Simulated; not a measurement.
# H6FeMg2GaNi2Hf, PBE: a self-consistent calculation at fixed positions

Program: an electronic-structure code (development build), plane waves with its own PAW datasets. The cell is a stack of two films. It was generated, and needn't be a real material.

## Input

Lengths are in Å, energies in eV and positions fractional. Keys for the starting density, mixing and convergence are left out.

```yaml
crystal:
  lattice:
    - [4.360955, 0.04569, -0.04472]
    - [2.220046, 3.790372, -0.0347]
    - [-0.083595, -0.026636, 8.167012]
  atoms:
    - { symbol: H, position: [0.414493, 0.4984, 0.05303] }
    - { symbol: H, position: [0.876351, 0.044034, 0.059169] }
    - { symbol: H, position: [0.031039, 0.206806, 0.308034] }
    - { symbol: H, position: [0.564512, 0.684631, 0.304984] }
    - { symbol: H, position: [0.026659, 0.683041, 0.306728] }
    - { symbol: H, position: [0.384692, 0.037565, 0.055937] }
    - { symbol: Fe, position: [0.872564, 0.537121, 0.411931] }
    - { symbol: Mg, position: [0.87889, 0.544548, 0.056876] }
    - { symbol: Mg, position: [0.54925, 0.198208, 0.3021] }
    - { symbol: Ga, position: [0.793354, 0.892834, 0.603671] }
    - { symbol: Ni, position: [0.122553, 0.2416, 0.704412] }
    - { symbol: Ni, position: [0.805323, 0.903862, 0.896625] }
    - { symbol: Hf, position: [0.468902, 0.570413, 0.791078] }
kpoints:
  mp_grid: { grid: [5, 5, 3], shift: [0.5, 0.0, 0.0] }
magnetization:
  spin_polarized: false
scf:
  occupations: { method: fermi_dirac }
  lower_state_search: "off"
hamiltonian:
  pseudopotentials: { kind: paw }
  xc: pbe
basis:
  ecutwfc: 420
```

## Result

- Free energy: -39604.1029 eV per cell, -3046.4695 eV per atom (its zero depends on the PAW datasets)
- Energy extrapolated to zero smearing: -39604.0212 eV per cell
- Valence electrons: 117
- k-points at the start of the run: 38
- Spin: not polarised

Electrons near each atom are the smooth valence density's integral over a sphere (radii in Å: H 0.66, Fe 1.40, Mg 1.40, Ga 1.40, Ni 1.38, Hf 1.40). The spheres may overlap, only waves up to 11 Å⁻¹ are summed, and the values aren't ionic charges.

| Atom | Electrons |
|---|---|
| H 1 | 0.63 |
| H 2 | 0.68 |
| H 3 | 0.72 |
| H 4 | 0.76 |
| H 5 | 0.76 |
| H 6 | 0.58 |
| Fe 7 | 16.73 |
| Mg 8 | 9.64 |
| Mg 9 | 9.04 |
| Ga 10 | 12.53 |
| Ni 11 | 17.74 |
| Ni 12 | 18.19 |
| Hf 13 | 24.08 |

Long-wave Fourier components of the smooth valence density, as its integral over the cell times exp(-iG·r), in electrons:

| h k l | d, Å | Re | Im |
|---|---|---|---|
| 0 0 1 | 8.166 | -0.18 | 34.1 |
| 0 0 2 | 4.083 | -18.1 | 18.1 |
| 1 1 0 | 3.808 | -15.9 | 4.58 |
| 0 1 0 | 3.767 | -13.9 | 6.56 |
| 1 0 0 | 3.740 | 6.57 | 26.2 |
| 1 1 -1 | 3.479 | 8.04 | -5.33 |
| 0 1 -1 | 3.429 | 8.78 | 6.30 |
| 1 1 1 | 3.424 | 13.5 | 18.3 |
| 1 0 -1 | 3.419 | -14.4 | 4.98 |
| 0 1 1 | 3.412 | -4.31 | 11.8 |
| 1 0 1 | 3.382 | 1.20 | -1.86 |
| 1 1 -2 | 2.814 | -8.44 | 0.01 |
| 1 0 -2 | 2.778 | 31.8 | 31.5 |
| 0 1 -2 | 2.777 | 16.6 | 23.9 |

This state isn't known to be the ground state.
